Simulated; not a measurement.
# Rh3Tm, PBE: a self-consistent calculation at fixed positions

Program: an electronic-structure code (development build), plane waves with its own PAW datasets. The cell is a known structure type with other elements put in, at an estimated volume. It was generated, and needn't be a real material.

## Input

Lengths are in Å, energies in eV and positions fractional. Keys for the starting density, mixing and convergence are left out.

```yaml
crystal:
  lattice:
    - [3.962279, 0.0, 0.0]
    - [0.0, 3.962279, 0.0]
    - [0.0, 0.0, 3.962279]
  atoms:
    - { symbol: Rh, position: [0.0, 0.5, 0.5] }
    - { symbol: Rh, position: [0.5, 0.0, 0.5] }
    - { symbol: Rh, position: [0.5, 0.5, 0.0] }
    - { symbol: Tm, position: [0.0, 0.0, 0.0] }
kpoints:
  mp_grid: { grid: [5, 5, 5], shift: [0.5, 0.5, 0.5] }
magnetization:
  spin_polarized: false
scf:
  occupations: { method: gaussian, width: 0.0258 }
  lower_state_search: "off"
hamiltonian:
  pseudopotentials: { kind: paw }
  xc: pbe
basis:
  ecutwfc: 420
```

## Result

- Free energy: -32120.9390 eV per cell, -8030.2348 eV per atom (its zero depends on the PAW datasets)
- Energy extrapolated to zero smearing: -32120.9340 eV per cell
- Valence electrons: 74
- k-points at the start of the run: 10
- Spin: not polarised

Electrons near each atom are the smooth valence density's integral over a sphere (radii in Å: Rh 1.40, Tm 1.40). The spheres may overlap, only waves up to 11 Å⁻¹ are summed, and the values aren't ionic charges.

| Atom | Electrons |
|---|---|
| Rh 1 | 16.32 |
| Rh 2 | 16.32 |
| Rh 3 | 16.32 |
| Tm 4 | 21.25 |

Long-wave Fourier components of the smooth valence density, as its integral over the cell times exp(-iG·r), in electrons:

| h k l | d, Å | Re | Im |
|---|---|---|---|
| 0 0 1 | 3.962 | 5.21 | 0.00 |
| 0 1 0 | 3.962 | 5.21 | 0.00 |
| 1 0 0 | 3.962 | 5.21 | 0.00 |
| 0 1 1 | 2.802 | 5.02 | 0.00 |
| 0 1 -1 | 2.802 | 5.02 | 0.00 |
| 1 0 1 | 2.802 | 5.02 | 0.00 |
| 1 0 -1 | 2.802 | 5.02 | 0.00 |
| 1 1 0 | 2.802 | 5.02 | 0.00 |
| 1 -1 0 | 2.802 | 5.02 | 0.00 |
| 1 1 1 | 2.288 | 37.1 | 0.00 |
| 1 1 -1 | 2.288 | 37.1 | 0.00 |
| 1 -1 1 | 2.288 | 37.1 | 0.00 |
| 1 -1 -1 | 2.288 | 37.1 | 0.00 |
| 0 0 2 | 1.981 | 31.1 | 0.00 |

This state isn't known to be the ground state.
